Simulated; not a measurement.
# Sr2Fe2O4, PBE +U with spin-orbit coupling: a self-consistent calculation at fixed positions

Program: an electronic-structure code (development build), plane waves with its own PAW datasets. The cell matches entry 4124111 of the Crystallography Open Database, at 1.039 times its volume per atom.

## Input

Lengths are in Å, energies in eV and positions fractional. Keys for the starting density, mixing and convergence are left out.

```yaml
crystal:
  lattice:
    - [4.04247137, 4.04247137, 0.0]
    - [0.0, 4.04247137, 3.51956241]
    - [4.04247137, 0.0, 3.51956241]
  atoms:
    - { symbol: Sr, position: [0.25, 0.25, 0.25] }
    - { symbol: Sr, position: [0.75, 0.75, 0.75] }
    - { symbol: Fe, position: [0.0, 0.0, 0.0], spin: 4, spin_axis: [-0.49999, -0.86603, 0.0] }
    - { symbol: Fe, position: [0.5, 0.5, 0.5], spin: 4, spin_axis: [1.0, 1.0e-05, 0.0] }
    - { symbol: O, position: [0.25, 0.75, 0.25] }
    - { symbol: O, position: [0.75, 0.25, 0.75] }
    - { symbol: O, position: [0.25, 0.25, 0.75] }
    - { symbol: O, position: [0.75, 0.75, 0.25] }
kpoints:
  mp_grid: { grid: [4, 4, 4], shift: [0.0, 0.5, 0.5] }
magnetization:
  noncollinear: true
  spin_orbit: true
scf:
  occupations: { method: fermi_dirac }
hamiltonian:
  pseudopotentials: { kind: paw_fr }
  xc: pbe
  hubbard:
    projectors: all-electron-ortho-atomic
    sites: [{ species: Fe, l: d, u_eff: 6.38 }]
basis:
  ecutwfc: 420
```

## Result

- Free energy: -18322.3504 eV per cell, -2290.2938 eV per atom (its zero depends on the PAW datasets)
- Energy extrapolated to zero smearing: -18322.3504 eV per cell
- Valence electrons: 76
- k-points at the start of the run: 22
- Spin: spinor wavefunctions
- Total spin moment of the cell: about (0.0, 0.0, 0.0) μB

Electrons near each atom are the smooth valence density's integral over a sphere (radii in Å: Sr 1.40, Fe 1.40, O 0.95). The spheres may overlap, only waves up to 11 Å⁻¹ are summed, and the values aren't ionic charges. The spin moments are the program's own, under a smooth weight round each atom that overlaps its neighbours', so an atom can show some of a neighbour's spin and they needn't add up to the total.

| Atom | Electrons | Spin moment (x, y, z), μB |
|---|---|---|
| Sr 1 | 8.10 | 0.00, 0.00, 0.00 |
| Sr 2 | 8.10 | 0.00, 0.00, 0.00 |
| Fe 3 | 15.57 | -2.98, -1.72, 0.00 |
| Fe 4 | 15.57 | 2.97, 1.73, 0.00 |
| O 5 | 5.69 | 0.00, 0.00, 0.00 |
| O 6 | 5.69 | 0.00, 0.00, 0.00 |
| O 7 | 5.69 | 0.00, 0.00, 0.00 |
| O 8 | 5.69 | 0.00, 0.00, 0.00 |

Eigenvalues of the Hubbard occupation matrices (spin and orbital together):

- Fe 3 3d: 0.04 0.04 0.07 0.19 0.92 0.97 0.99 1.00 1.00 1.00
- Fe 4 3d: 0.04 0.04 0.07 0.19 0.92 0.97 0.99 1.00 1.00 1.00

Long-wave Fourier components of the smooth valence density, as its integral over the cell times exp(-iG·r), in electrons:

| h k l | d, Å | Re | Im |
|---|---|---|---|
| 1 0 1 | 4.043 | 13.2 | 0.00 |
| 1 1 0 | 4.043 | 13.2 | 0.00 |
| 0 1 1 | 3.520 | 33.3 | 0.00 |
| 0 1 -1 | 2.858 | 13.2 | 0.00 |
| 2 1 1 | 2.858 | 13.2 | 0.00 |
| 1 0 -1 | 2.655 | 28.8 | 0.00 |
| 1 1 2 | 2.655 | 28.8 | 0.00 |
| 1 2 1 | 2.655 | 28.8 | 0.00 |
| 1 -1 0 | 2.655 | 28.8 | 0.00 |
| 0 0 2 | 2.219 | -1.25 | 0.00 |
| 0 2 0 | 2.219 | -1.25 | 0.00 |
| 2 0 0 | 2.219 | -1.25 | 0.00 |
| 2 2 2 | 2.219 | -1.25 | 0.00 |
| 2 0 2 | 2.021 | 34.3 | 0.00 |

This state isn't known to be the ground state.
